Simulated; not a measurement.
# O4Au2K2Na3Eu, PBE: a self-consistent calculation at fixed positions

Program: an electronic-structure code (development build), plane waves with its own PAW datasets. The cell is a crystal's, with a point defect. It was generated, and needn't be a real material.

## Input

Lengths are in Å, energies in eV and positions fractional. Keys for the starting density, mixing and convergence are left out.

```yaml
crystal:
  lattice:
    - [10.236408, 0.04626, 0.259299]
    - [0.024682, 5.513364, -0.01668]
    - [0.101131, -0.012193, 4.109857]
  atoms:
    - { symbol: O, position: [0.142115, 0.754843, 0.007916] }
    - { symbol: O, position: [0.854741, 0.251683, 0.994296] }
    - { symbol: O, position: [0.637224, 0.741872, 0.529435] }
    - { symbol: O, position: [0.356296, 0.246918, 0.501521] }
    - { symbol: Au, position: [0.000529, 0.005719, 0.001283] }
    - { symbol: Au, position: [0.50424, 0.501079, 0.499898] }
    - { symbol: K, position: [0.996648, 0.511474, 0.508861] }
    - { symbol: K, position: [0.505643, 0.001479, 0.975861] }
    - { symbol: Na, position: [0.258952, 0.410522, 0.001698] }
    - { symbol: Na, position: [0.729109, 0.602207, 0.009257] }
    - { symbol: Eu, position: [0.757971, 0.113545, 0.507538] }
    - { symbol: Na, position: [0.24001, 0.903742, 0.490955] }
kpoints:
  mp_grid: { grid: [2, 3, 5], shift: [0.0, 0.0, 0.0] }
magnetization:
  spin_polarized: false
scf:
  occupations: { method: fermi_dirac }
  lower_state_search: "off"
hamiltonian:
  pseudopotentials: { kind: paw }
  xc: pbe
basis:
  ecutwfc: 420
```

## Result

- Free energy: -44866.2188 eV per cell, -3738.8516 eV per atom (its zero depends on the PAW datasets)
- Energy extrapolated to zero smearing: -44865.7559 eV per cell
- Valence electrons: 124
- k-points at the start of the run: 16
- Spin: not polarised

Electrons near each atom are the smooth valence density's integral over a sphere (radii in Å: O 0.95, Au 1.40, K 1.40, Na 1.40, Eu 1.40). The spheres may overlap, only waves up to 11 Å⁻¹ are summed, and the values aren't ionic charges.

| Atom | Electrons |
|---|---|
| O 1 | 5.60 |
| O 2 | 5.65 |
| O 3 | 5.67 |
| O 4 | 5.56 |
| Au 5 | 18.05 |
| Au 6 | 18.09 |
| K 7 | 7.88 |
| K 8 | 7.90 |
| Na 9 | 8.35 |
| Na 10 | 8.42 |
| Eu 11 | 14.85 |
| Na 12 | 8.36 |

Long-wave Fourier components of the smooth valence density, as its integral over the cell times exp(-iG·r), in electrons:

| h k l | d, Å | Re | Im |
|---|---|---|---|
| 1 0 0 | 10.227 | -0.45 | 8.00 |
| 0 1 0 | 5.513 | 3.91 | -4.05 |
| 2 0 0 | 5.113 | 4.56 | -2.08 |
| 1 1 0 | 4.872 | 24.1 | 2.59 |
| 1 -1 0 | 4.834 | 15.3 | 3.71 |
| 0 0 1 | 4.106 | -4.68 | 1.77 |
| 1 0 1 | 3.878 | 24.6 | -5.85 |
| 2 1 0 | 3.766 | 19.9 | 4.74 |
| 1 0 -1 | 3.746 | 27.5 | -3.06 |
| 2 -1 0 | 3.732 | -25.5 | -2.49 |
| 3 0 0 | 3.409 | 0.79 | -1.15 |
| 0 1 -1 | 3.303 | 10.8 | 1.71 |
| 0 1 1 | 3.283 | 11.3 | 3.33 |
| 2 0 1 | 3.283 | 3.52 | -0.11 |

This state isn't known to be the ground state.
